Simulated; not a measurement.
# Cr2B2, a composed functional: a self-consistent calculation at fixed positions

Program: an electronic-structure code (development build), plane waves with its own PAW datasets. The cell matches entry 9008948 of the Crystallography Open Database, at 1.004 times its volume per atom.

## Input

Lengths are in Å, energies in eV and positions fractional. Keys for the starting density, mixing and convergence are left out.

```yaml
crystal:
  lattice:
    - [2.973158, 0.0, 0.0]
    - [1.486579, -3.934502, 0.0]
    - [0.0, 0.0, -2.936106]
  atoms:
    - { symbol: Cr, position: [0.1445, 0.711, 0.75] }
    - { symbol: Cr, position: [0.8555, 0.289, 0.25] }
    - { symbol: B, position: [0.435, 0.13, 0.75] }
    - { symbol: B, position: [0.565, 0.87, 0.25] }
kpoints:
  mp_grid: { grid: [4, 3, 4], shift: [0, 0, 0] }
magnetization:
  spin_polarized: false
scf:
  occupations: { method: gaussian, width: 0.1958 }
hamiltonian:
  pseudopotentials: { kind: paw }
  xc: { preset: r2scan0, exx: 0.238 }
basis:
  ecutwfc: 500
```

## Result

The hybrid ran on the mesh above. Its free energy and density were then corrected to a 6×5×6 mesh, by adding the change that an r2SCAN run showed between the two meshes.

- Free energy: -7074.5311 eV per cell, -1768.6328 eV per atom (its zero depends on the PAW datasets)
- Valence electrons: 34
- k-points at the start of the run: 21
- Spin: not polarised

Electrons near each atom are the smooth valence density's integral over a sphere (radii in Å: Cr 1.40, B 1.15). The spheres may overlap, only waves up to 11 Å⁻¹ are summed, and the values aren't ionic charges.

| Atom | Electrons |
|---|---|
| Cr 1 | 14.16 |
| Cr 2 | 14.16 |
| B 3 | 3.42 |
| B 4 | 3.42 |

Long-wave Fourier components of the smooth valence density, as its integral over the cell times exp(-iG·r), in electrons:

| h k l | d, Å | Re | Im |
|---|---|---|---|
| 0 1 0 | 3.934 | -2.69 | 0.00 |
| 1 0 0 | 2.781 | 8.69 | 0.00 |
| 1 1 0 | 2.781 | 8.69 | 0.00 |
| 0 1 1 | 2.353 | -13.7 | 0.00 |
| 0 1 -1 | 2.353 | 13.7 | 0.00 |
| 1 0 1 | 2.019 | 10.8 | 0.00 |
| 1 0 -1 | 2.019 | -10.8 | 0.00 |
| 1 1 1 | 2.019 | -10.8 | 0.00 |
| 1 1 -1 | 2.019 | 10.8 | 0.00 |
| 0 2 0 | 1.967 | -11.3 | 0.00 |
| 1 2 0 | 1.967 | -11.9 | 0.00 |
| 1 -1 0 | 1.967 | -11.9 | 0.00 |
| 0 2 1 | 1.634 | 4.97 | 0.00 |
| 0 2 -1 | 1.634 | -4.97 | 0.00 |

This state isn't known to be the ground state.
